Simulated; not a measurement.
# N5P3, PBE: a self-consistent calculation at fixed positions

Program: an electronic-structure code (development build), plane waves with its own PAW datasets. The cell is strained, with displaced atoms. It was generated, and needn't be a real material.

## Input

Lengths are in Å, energies in eV and positions fractional. Keys for the starting density, mixing and convergence are left out.

```yaml
crystal:
  lattice:
    - [0.006042, 2.571391, 0.008186]
    - [0.055087, 0.013785, 4.367679]
    - [6.435504, 1.293684, -2.099175]
  atoms:
    - { symbol: "N", position: [0.095485, 0.001457, 0.786293] }
    - { symbol: "N", position: [0.894285, 0.178524, 0.187578] }
    - { symbol: "N", position: [0.558728, 0.554607, 0.989534] }
    - { symbol: P, position: [0.66144, 0.788379, 0.688612] }
    - { symbol: P, position: [0.301802, 0.193797, 0.387639] }
    - { symbol: P, position: [0.028065, 0.332093, 0.981661] }
    - { symbol: "N", position: [0.822971, 0.922568, 0.478948] }
    - { symbol: "N", position: [0.229922, 0.494771, 0.554056] }
kpoints:
  mp_grid: { grid: [7, 4, 3], shift: [0.0, 0.0, 0.0] }
magnetization:
  spin_polarized: false
scf:
  occupations: { method: fermi_dirac }
  lower_state_search: "off"
hamiltonian:
  pseudopotentials: { kind: paw }
  xc: pbe
basis:
  ecutwfc: 420
```

## Result

- Free energy: -4183.2129 eV per cell, -522.9016 eV per atom (its zero depends on the PAW datasets)
- Energy extrapolated to zero smearing: -4183.1956 eV per cell
- Valence electrons: 40
- k-points at the start of the run: 43
- Spin: not polarised

Electrons near each atom are the smooth valence density's integral over a sphere (radii in Å: N 1.02, P 1.39). The spheres may overlap, only waves up to 11 Å⁻¹ are summed, and the values aren't ionic charges.

| Atom | Electrons |
|---|---|
| N 1 | 5.71 |
| N 2 | 5.18 |
| N 3 | 5.35 |
| P 4 | 7.76 |
| P 5 | 7.05 |
| P 6 | 7.79 |
| N 7 | 5.11 |
| N 8 | 5.53 |

Long-wave Fourier components of the smooth valence density, as its integral over the cell times exp(-iG·r), in electrons:

| h k l | d, Å | Re | Im |
|---|---|---|---|
| 0 0 1 | 6.458 | -2.16 | 2.87 |
| 0 1 0 | 4.168 | 1.78 | -2.74 |
| 0 1 -1 | 4.106 | 2.58 | -3.22 |
| 0 0 2 | 3.229 | 4.91 | -0.94 |
| 0 1 1 | 3.105 | -8.12 | -2.26 |
| 0 1 -2 | 3.028 | -8.14 | -0.97 |
| 1 0 1 | 2.524 | 1.73 | 1.69 |
| 1 0 0 | 2.520 | 3.89 | 0.65 |
| 0 1 2 | 2.248 | -6.73 | 4.56 |
| 1 1 0 | 2.222 | 4.22 | 0.11 |
| 1 0 2 | 2.212 | -3.14 | 0.20 |
| 1 -1 1 | 2.210 | 2.55 | -0.26 |
| 1 0 -1 | 2.203 | -4.65 | 1.55 |
| 0 1 -3 | 2.199 | -6.82 | 7.05 |

This state isn't known to be the ground state.
